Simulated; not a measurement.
# AgBr, a composed functional: a self-consistent calculation at fixed positions

Program: an electronic-structure code (development build), plane waves with its own PAW datasets. The cell is a known structure type with other elements put in, at an estimated volume. It was generated, and needn't be a real material.

## Input

Lengths are in Å, energies in eV and positions fractional. Keys for the starting density, mixing and convergence are left out.

```yaml
crystal:
  lattice:
    - [4.002471, 0.0, 0.0]
    - [0.0, 4.002471, 0.0]
    - [0.0, 0.0, 4.002471]
  atoms:
    - { symbol: Ag, position: [0.0, 0.0, 0.0] }
    - { symbol: Br, position: [0.5, 0.5, 0.5] }
kpoints:
  mp_grid: { grid: [5, 5, 5], shift: [0.0, 0.0, 0.0] }
magnetization:
  spin_polarized: false
scf:
  occupations: { method: cold, width: 0.0243 }
  lower_state_search: "off"
hamiltonian:
  pseudopotentials: { kind: paw }
  xc: { exchange: { b88: 0.41, rpw86: 0.59 }, correlation: pbe }
basis:
  ecutwfc: 420
```

## Result

- Free energy: -10433.5474 eV per cell, -5216.7737 eV per atom (its zero depends on the PAW datasets)
- Energy extrapolated to zero smearing: -10433.5474 eV per cell
- Valence electrons: 26
- k-points at the start of the run: 10
- Spin: not polarised

Electrons near each atom are the smooth valence density's integral over a sphere (radii in Å: Ag 1.40, Br 1.40). The spheres may overlap, only waves up to 11 Å⁻¹ are summed, and the values aren't ionic charges.

| Atom | Electrons |
|---|---|
| Ag 1 | 17.64 |
| Br 2 | 5.93 |

Long-wave Fourier components of the smooth valence density, as its integral over the cell times exp(-iG·r), in electrons:

| h k l | d, Å | Re | Im |
|---|---|---|---|
| 0 0 1 | 4.003 | 10.5 | 0.00 |
| 0 1 0 | 4.003 | 10.5 | 0.00 |
| 1 0 0 | 4.003 | 10.5 | 0.00 |
| 0 1 1 | 2.830 | 14.6 | 0.00 |
| 0 1 -1 | 2.830 | 14.6 | 0.00 |
| 1 0 1 | 2.830 | 14.6 | 0.00 |
| 1 0 -1 | 2.830 | 14.6 | 0.00 |
| 1 1 0 | 2.830 | 14.6 | 0.00 |
| 1 -1 0 | 2.830 | 14.6 | 0.00 |
| 1 1 1 | 2.311 | 8.72 | 0.00 |
| 1 1 -1 | 2.311 | 8.72 | 0.00 |
| 1 -1 1 | 2.311 | 8.72 | 0.00 |
| 1 -1 -1 | 2.311 | 8.72 | 0.00 |
| 0 0 2 | 2.001 | 9.24 | 0.00 |

This state isn't known to be the ground state.
